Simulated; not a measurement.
# Te4Li2In, a composed functional: a self-consistent calculation at fixed positions

Program: an electronic-structure code (development build), plane waves with its own PAW datasets. The cell is a crystal's, with a point defect. It was generated, and needn't be a real material.

## Input

Lengths are in Å, energies in eV and positions fractional. Keys for the starting density, mixing and convergence are left out.

```yaml
crystal:
  lattice:
    - [0.02422, 5.957351, 0.012234]
    - [6.039312, 0.02422, -0.004099]
    - [3.035899, 2.978448, -6.013821]
  atoms:
    - { symbol: Te, position: [0.772206, 0.24469, 0.479181] }
    - { symbol: Te, position: [0.370875, 0.365559, 0.743916] }
    - { symbol: Te, position: [0.621796, 0.099407, 0.246801] }
    - { symbol: Te, position: [0.869052, 0.857811, 0.770899] }
    - { symbol: Li, position: [0.140404, 0.638059, 0.236868] }
    - { symbol: In, position: [0.989413, 0.998245, 0.010449] }
    - { symbol: Li, position: [0.49835, 0.492235, 0.996082] }
kpoints:
  mp_grid: { grid: [4, 4, 3], shift: [0.0, 0.0, 0.5] }
magnetization:
  spin_polarized: false
scf:
  occupations: { method: cold, width: 0.0303 }
  lower_state_search: "off"
hamiltonian:
  pseudopotentials: { kind: paw }
  xc: { exchange: rpw86, correlation: vwn5 }
basis:
  ecutwfc: 420
```

## Result

- Free energy: -34484.1590 eV per cell, -4926.3084 eV per atom (its zero depends on the PAW datasets)
- Energy extrapolated to zero smearing: -34484.1592 eV per cell
- Valence electrons: 83
- k-points at the start of the run: 26
- Spin: not polarised

Electrons near each atom are the smooth valence density's integral over a sphere (radii in Å: Te 1.40, Li 1.40, In 1.40). The spheres may overlap, only waves up to 11 Å⁻¹ are summed, and the values aren't ionic charges.

| Atom | Electrons |
|---|---|
| Te 1 | 14.25 |
| Te 2 | 14.26 |
| Te 3 | 14.35 |
| Te 4 | 14.28 |
| Li 5 | 2.61 |
| In 6 | 11.89 |
| Li 7 | 2.81 |

Long-wave Fourier components of the smooth valence density, as its integral over the cell times exp(-iG·r), in electrons:

| h k l | d, Å | Re | Im |
|---|---|---|---|
| 0 0 1 | 6.018 | 1.82 | 8.80 |
| 0 1 1 | 5.401 | 1.31 | 4.10 |
| 0 1 0 | 5.395 | 17.5 | -18.6 |
| 1 0 0 | 5.348 | 1.90 | 21.1 |
| 1 0 1 | 5.330 | 17.0 | -3.69 |
| 1 1 1 | 4.258 | -10.1 | 0.72 |
| 1 -1 0 | 4.224 | 10.0 | 2.75 |
| 1 1 0 | 3.479 | 16.9 | 33.0 |
| 1 1 2 | 3.473 | 23.8 | -32.1 |
| 1 -1 -1 | 3.464 | 18.6 | -35.9 |
| 1 -1 1 | 3.451 | 24.0 | 32.5 |
| 0 1 2 | 3.344 | 0.13 | -4.41 |
| 0 1 -1 | 3.340 | 13.4 | 19.7 |
| 1 0 -1 | 3.334 | -1.12 | -13.2 |

This state isn't known to be the ground state.
